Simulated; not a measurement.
# F3KMn, r2SCAN0: a self-consistent calculation at fixed positions

Program: an electronic-structure code (development build), plane waves with its own PAW datasets. The cell is strained, with displaced atoms. It was generated, and needn't be a real material.

## Input

Lengths are in Å, energies in eV and positions fractional. Keys for the starting density, mixing and convergence are left out.

```yaml
crystal:
  lattice:
    - [4.216233, 0.009242, 0.007094]
    - [0.009242, 4.120582, 0.024052]
    - [0.007094, 0.024052, 4.212004]
  atoms:
    - { symbol: F, position: [0.499967, 0.008821, 0.981433], spin: 0.0 }
    - { symbol: F, position: [0.981706, 0.495198, 0.010732], spin: 0.0 }
    - { symbol: F, position: [0.995386, 0.988558, 0.498795], spin: 0.0 }
    - { symbol: K, position: [0.501258, 0.515399, 0.470193], spin: 0.0 }
    - { symbol: Mn, position: [0.992137, 0.991262, 0.999219], spin: 4.5 }
kpoints:
  mp_grid: { grid: [3, 3, 3], shift: [0, 0, 0] }
magnetization:
  spin_polarized: true
scf:
  occupations: { method: fermi_dirac, width: 0.0634 }
hamiltonian:
  pseudopotentials: { kind: paw }
  xc: r2scan0
basis:
  ecutwfc: 500
```

## Result

The hybrid ran on the mesh above. Its free energy and density were then corrected to a 4×5×4 mesh, by adding the change that an r2SCAN run showed between the two meshes.

- Free energy: -7879.9897 eV per cell, -1575.9979 eV per atom (its zero depends on the PAW datasets)
- Valence electrons: 45
- k-points at the start of the run: 14
- Spin: collinear
- Total spin moment of the cell: about 5.0 μB

Electrons near each atom are the smooth valence density's integral over a sphere (radii in Å: F 0.96, K 1.40, Mn 1.40). The spheres may overlap, only waves up to 11 Å⁻¹ are summed, and the values aren't ionic charges. The spin moments are the program's own, from other spheres that don't overlap.

| Atom | Electrons | Spin moment, μB |
|---|---|---|
| F 1 | 6.78 | 0.06 |
| F 2 | 6.79 | 0.06 |
| F 3 | 6.78 | 0.06 |
| K 4 | 7.80 | 0.00 |
| Mn 5 | 14.20 | 4.24 |

Long-wave Fourier components of the smooth valence density, as its integral over the cell times exp(-iG·r), in electrons:

| h k l | d, Å | Re | Im |
|---|---|---|---|
| 1 0 0 | 4.216 | 11.9 | 1.56 |
| 0 0 1 | 4.212 | 12.0 | -0.88 |
| 0 1 0 | 4.120 | 11.9 | 1.18 |
| 1 0 1 | 2.985 | 9.70 | 0.87 |
| 1 0 -1 | 2.975 | 9.58 | 1.02 |
| 0 1 1 | 2.962 | 9.68 | 1.17 |
| 1 1 0 | 2.953 | 9.65 | 0.61 |
| 1 -1 0 | 2.940 | 9.66 | -0.63 |
| 0 1 -1 | 2.929 | 9.38 | -2.71 |
| 1 1 1 | 2.430 | -9.49 | -0.54 |
| 1 -1 -1 | 2.418 | -9.35 | 0.10 |
| 1 1 -1 | 2.406 | -9.06 | 1.39 |
| 1 -1 1 | 2.404 | -9.16 | -1.82 |
| 2 0 0 | 2.108 | 23.9 | 1.96 |

This state isn't known to be the ground state.
